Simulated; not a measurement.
# Br2N2Cu2, a composed functional: a self-consistent calculation at fixed positions

Program: an electronic-structure code (development build), plane waves with its own PAW datasets. The cell is a known structure type with other elements put in, at an estimated volume. It was generated, and needn't be a real material.

## Input

Lengths are in Å, energies in eV and positions fractional. Keys for the starting density, mixing and convergence are left out.

```yaml
crystal:
  lattice:
    - [4.033718, 0.0, 0.0]
    - [0.0, 3.338037, 0.0]
    - [0.0, 0.0, 7.994692]
  atoms:
    - { symbol: Br, position: [0.0, 0.0, 0.33] }
    - { symbol: Br, position: [0.5, 0.5, 0.67] }
    - { symbol: "N", position: [0.0, 0.0, 0.95] }
    - { symbol: "N", position: [0.5, 0.5, 0.05] }
    - { symbol: Cu, position: [0.0, 0.5, 0.1], spin: 1.0 }
    - { symbol: Cu, position: [0.5, 0.0, 0.9], spin: -1.0 }
kpoints:
  mp_grid: { grid: [5, 5, 3], shift: [0, 0, 0] }
magnetization:
  spin_polarized: true
scf:
  occupations: { method: fermi_dirac }
hamiltonian:
  pseudopotentials: { kind: paw }
  xc: { preset: r2scan0, exx: 0.242 }
basis:
  ecutwfc: 500
```

## Result

- Free energy: -19605.8018 eV per cell, -3267.6336 eV per atom (its zero depends on the PAW datasets)
- Energy extrapolated to zero smearing: -19605.7980 eV per cell
- Valence electrons: 62
- k-points at the start of the run: 18
- Spin: collinear
- Total spin moment of the cell: about -0.1 μB

Electrons near each atom are the smooth valence density's integral over a sphere (radii in Å: Br 1.40, N 1.02, Cu 1.40). The spheres may overlap, only waves up to 11 Å⁻¹ are summed, and the values aren't ionic charges. The spin moments are the program's own, from other spheres that don't overlap.

| Atom | Electrons | Spin moment, μB |
|---|---|---|
| Br 1 | 6.06 | 0.10 |
| Br 2 | 6.06 | -0.12 |
| N 3 | 4.52 | -1.22 |
| N 4 | 4.54 | 1.07 |
| Cu 5 | 18.90 | 0.09 |
| Cu 6 | 18.90 | 0.02 |

Long-wave Fourier components of the smooth valence density, as its integral over the cell times exp(-iG·r), in electrons:

| h k l | d, Å | Re | Im |
|---|---|---|---|
| 0 0 1 | 7.995 | 32.2 | -0.01 |
| 1 0 0 | 4.034 | -0.03 | 0.00 |
| 0 0 2 | 3.997 | 11.7 | 0.00 |
| 1 0 1 | 3.601 | -0.02 | -22.5 |
| 1 0 -1 | 3.601 | -0.02 | 22.5 |
| 0 1 1 | 3.080 | -0.02 | 14.0 |
| 0 1 -1 | 3.080 | -0.02 | -14.0 |
| 1 0 2 | 2.839 | -0.01 | -19.0 |
| 1 0 -2 | 2.839 | -0.01 | 19.0 |
| 0 0 3 | 2.665 | -0.52 | 0.00 |
| 1 1 0 | 2.572 | -17.2 | 0.00 |
| 1 -1 0 | 2.572 | -17.2 | 0.00 |
| 0 1 2 | 2.562 | -0.02 | 32.2 |
| 0 1 -2 | 2.562 | -0.02 | -32.2 |

This state isn't known to be the ground state.
